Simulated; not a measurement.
# Au4Ho2, r2SCAN: a self-consistent calculation at fixed positions

Program: an electronic-structure code (development build), plane waves with its own PAW datasets. The cell matches entry 1510419 of the Crystallography Open Database, at 0.999 times its volume per atom.

## Input

Lengths are in Å, energies in eV and positions fractional. Keys for the starting density, mixing and convergence are left out.

```yaml
crystal:
  lattice:
    - [-1.83771181, 1.83771181, 4.46808364]
    - [3.67542361, -3.67542361, 8.93616729]
    - [1.83771181, 1.83771181, -4.46808364]
  atoms:
    - { symbol: Au, position: [0.333, 0.1665, 0.0], spin: 0.0 }
    - { symbol: Au, position: [0.333, 0.6665, 0.0], spin: 0.0 }
    - { symbol: Au, position: [0.667, 0.3335, 0.0], spin: 0.0 }
    - { symbol: Au, position: [0.667, 0.8335, 0.0], spin: 0.0 }
    - { symbol: Ho, position: [0.0, 0.0, 0.0], spin: 4.0 }
    - { symbol: Ho, position: [0.0, 0.5, 0.0], spin: -4.0 }
kpoints:
  mp_grid: { grid: [5, 3, 7], shift: [0.0, 0.5, 0.5] }
magnetization:
  spin_polarized: true
scf:
  occupations: { method: fermi_dirac }
hamiltonian:
  pseudopotentials: { kind: paw }
  xc: r2scan
basis:
  ecutwfc: 500
```

## Result

- Free energy: -75323.4527 eV per cell, -12553.9088 eV per atom (its zero depends on the PAW datasets)
- Energy extrapolated to zero smearing: -75323.3809 eV per cell
- Valence electrons: 118
- k-points at the start of the run: 53
- Spin: collinear
- Total spin moment of the cell: about 0.0 μB

Electrons near each atom are the smooth valence density's integral over a sphere (radii in Å: Au 1.40, Ho 1.40). The spheres may overlap, only waves up to 11 Å⁻¹ are summed, and the values aren't ionic charges. The spin moments are the program's own, from other spheres that don't overlap.

| Atom | Electrons | Spin moment, μB |
|---|---|---|
| Au 1 | 17.95 | 0.00 |
| Au 2 | 17.95 | 0.00 |
| Au 3 | 17.95 | 0.00 |
| Au 4 | 17.95 | 0.00 |
| Ho 5 | 18.87 | 3.86 |
| Ho 6 | 18.87 | -3.86 |

Long-wave Fourier components of the smooth valence density, as its integral over the cell times exp(-iG·r), in electrons:

| h k l | d, Å | Re | Im |
|---|---|---|---|
| 1 2 -1 | 4.468 | 2.81 | 0.00 |
| 0 2 -1 | 3.399 | 3.17 | 0.00 |
| 1 0 0 | 3.399 | 3.17 | 0.00 |
| 0 2 0 | 3.399 | 3.17 | 0.00 |
| 1 0 -1 | 3.399 | 3.17 | 0.00 |
| 1 -2 0 | 2.599 | 64.7 | 0.00 |
| 0 0 1 | 2.599 | 64.7 | 0.00 |
| 1 4 -2 | 2.314 | 56.8 | 0.00 |
| 2 2 -1 | 2.314 | 56.8 | 0.00 |
| 1 4 -1 | 2.314 | 56.8 | 0.00 |
| 2 2 -2 | 2.314 | 56.8 | 0.00 |
| 0 4 -1 | 2.247 | 4.29 | 0.00 |
| 1 2 0 | 2.247 | 4.29 | 0.00 |
| 1 2 -2 | 2.247 | 4.29 | 0.00 |

This state isn't known to be the ground state. An open f shell has many self-consistent states, and a run often ends in a higher one.
